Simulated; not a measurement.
# Rh3Sc, PBE: a self-consistent calculation at fixed positions

Program: an electronic-structure code (development build), plane waves with its own PAW datasets. The cell is strained, with displaced atoms. It was generated, and needn't be a real material.

## Input

Lengths are in Å, energies in eV and positions fractional. Keys for the starting density, mixing and convergence are left out.

```yaml
crystal:
  lattice:
    - [3.930038, 0.029882, -0.037217]
    - [0.029882, 3.937656, 0.094401]
    - [-0.037217, 0.094401, 3.905215]
  atoms:
    - { symbol: Rh, position: [0.96715, 0.495949, 0.506346] }
    - { symbol: Rh, position: [0.501283, 0.991536, 0.498876] }
    - { symbol: Rh, position: [0.524707, 0.496112, 0.016177] }
    - { symbol: Sc, position: [0.002895, 0.921733, 0.991003] }
kpoints:
  mp_grid: { grid: [5, 5, 5], shift: [0.5, 0.5, 0.0] }
magnetization:
  spin_polarized: false
scf:
  occupations: { method: fermi_dirac }
  lower_state_search: "off"
hamiltonian:
  pseudopotentials: { kind: paw }
  xc: pbe
basis:
  ecutwfc: 420
```

## Result

- Free energy: -21346.4345 eV per cell, -5336.6086 eV per atom (its zero depends on the PAW datasets)
- Energy extrapolated to zero smearing: -21346.3743 eV per cell
- Valence electrons: 62
- k-points at the start of the run: 63
- Spin: not polarised

Electrons near each atom are the smooth valence density's integral over a sphere (radii in Å: Rh 1.40, Sc 1.40). The spheres may overlap, only waves up to 11 Å⁻¹ are summed, and the values aren't ionic charges.

| Atom | Electrons |
|---|---|
| Rh 1 | 16.41 |
| Rh 2 | 16.35 |
| Rh 3 | 16.41 |
| Sc 4 | 10.01 |

Long-wave Fourier components of the smooth valence density, as the integral over the cell of the density times exp(-iG·r), in electrons:

| h k l | d, Å | Re | Im |
|---|---|---|---|
| 0 1 0 | 3.934 | -6.03 | 3.76 |
| 1 0 0 | 3.929 | -5.23 | 4.59 |
| 0 0 1 | 3.901 | -5.16 | -0.43 |
| 0 1 1 | 2.840 | -5.00 | 3.22 |
| 1 1 0 | 2.802 | -4.58 | -1.34 |
| 1 0 -1 | 2.796 | -3.80 | -2.51 |
| 1 -1 0 | 2.758 | -4.77 | -5.86 |
| 1 0 1 | 2.742 | -3.57 | 1.09 |
| 0 1 -1 | 2.705 | -4.45 | 1.42 |
| 1 -1 -1 | 2.304 | 28.2 | -2.01 |
| 1 1 1 | 2.298 | 28.0 | 2.54 |
| 1 1 -1 | 2.254 | 27.6 | 4.09 |
| 1 -1 1 | 2.203 | 26.7 | -3.47 |
| 0 2 0 | 1.967 | 21.6 | 4.62 |

This state isn't known to be the ground state.
